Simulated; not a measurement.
# O8K4As4, a composed functional: a self-consistent calculation at fixed positions

Program: an electronic-structure code (development build), plane waves with its own PAW datasets. The cell is strained, with displaced atoms. It was generated, and needn't be a real material.

## Input

Lengths are in Å, energies in eV and positions fractional. Keys for the starting density, mixing and convergence are left out.

```yaml
crystal:
  lattice:
    - [7.268719, 0.092026, -0.066918]
    - [0.096261, 7.426461, -0.03366]
    - [-0.050455, -0.024263, 5.454213]
  atoms:
    - { symbol: O, position: [0.292527, 0.05557, 0.247974] }
    - { symbol: O, position: [0.712729, 0.943191, 0.715179] }
    - { symbol: O, position: [0.299934, 0.447979, 0.729967] }
    - { symbol: O, position: [0.729265, 0.546869, 0.265509] }
    - { symbol: K, position: [0.35671, 0.424502, 0.260635] }
    - { symbol: K, position: [0.615087, 0.600814, 0.742035] }
    - { symbol: K, position: [0.381488, 0.076389, 0.73466] }
    - { symbol: K, position: [0.646957, 0.921606, 0.27678] }
    - { symbol: O, position: [0.268431, 0.764743, 0.030948] }
    - { symbol: O, position: [0.763526, 0.24913, 0.501099] }
    - { symbol: O, position: [0.72212, 0.232188, 0.994398] }
    - { symbol: O, position: [0.265969, 0.742593, 0.539369] }
    - { symbol: As, position: [0.154811, 0.870714, 0.241263] }
    - { symbol: As, position: [0.854385, 0.15568, 0.712848] }
    - { symbol: As, position: [0.145568, 0.615948, 0.750988] }
    - { symbol: As, position: [0.850771, 0.371189, 0.23132] }
kpoints:
  mp_grid: { grid: [3, 3, 4], shift: [0.0, 0.0, 0.0] }
magnetization:
  spin_polarized: false
scf:
  occupations: { method: fermi_dirac }
  lower_state_search: "off"
hamiltonian:
  pseudopotentials: { kind: paw }
  xc:
    exchange: { pbe: { weight: 1.0, kappa: 1.153, mu: 0.1423 } }
    correlation: lyp
basis:
  ecutwfc: 420
```

## Result

- Free energy: -29855.6897 eV per cell, -1865.9806 eV per atom (its zero depends on the PAW datasets)
- Energy extrapolated to zero smearing: -29855.6897 eV per cell
- Valence electrons: 144
- k-points at the start of the run: 19
- Spin: not polarised

Electrons near each atom are the smooth valence density's integral over a sphere (radii in Å: O 0.95, K 1.40, As 1.40). The spheres may overlap, only waves up to 11 Å⁻¹ are summed, and the values aren't ionic charges.

| Atom | Electrons |
|---|---|
| O 1 | 5.72 |
| O 2 | 5.62 |
| O 3 | 5.78 |
| O 4 | 5.88 |
| K 5 | 7.86 |
| K 6 | 7.87 |
| K 7 | 7.87 |
| K 8 | 7.90 |
| O 9 | 5.87 |
| O 10 | 6.15 |
| O 11 | 5.69 |
| O 12 | 5.74 |
| As 13 | 15.62 |
| As 14 | 16.00 |
| As 15 | 15.25 |
| As 16 | 15.63 |

Long-wave Fourier components of the smooth valence density, as the integral over the cell of the density times exp(-iG·r), in electrons:

| h k l | d, Å | Re | Im |
|---|---|---|---|
| 0 1 0 | 7.424 | -1.01 | -1.15 |
| 1 0 0 | 7.266 | 3.93 | -0.08 |
| 0 0 1 | 5.453 | -5.70 | 0.29 |
| 1 1 0 | 5.260 | 32.0 | -1.63 |
| 1 -1 0 | 5.128 | -36.4 | 3.52 |
| 0 1 -1 | 4.413 | -2.13 | 3.13 |
| 1 0 -1 | 4.400 | 0.12 | -1.17 |
| 0 1 1 | 4.377 | -1.10 | -0.81 |
| 1 0 1 | 4.324 | 0.44 | -5.00 |
| 1 1 -1 | 3.823 | 26.1 | -1.39 |
| 1 1 1 | 3.750 | -25.9 | -1.74 |
| 1 -1 -1 | 3.749 | 27.2 | -5.41 |
| 1 -1 1 | 3.723 | -30.9 | -7.27 |
| 0 2 0 | 3.712 | 4.10 | -0.25 |

This state isn't known to be the ground state.
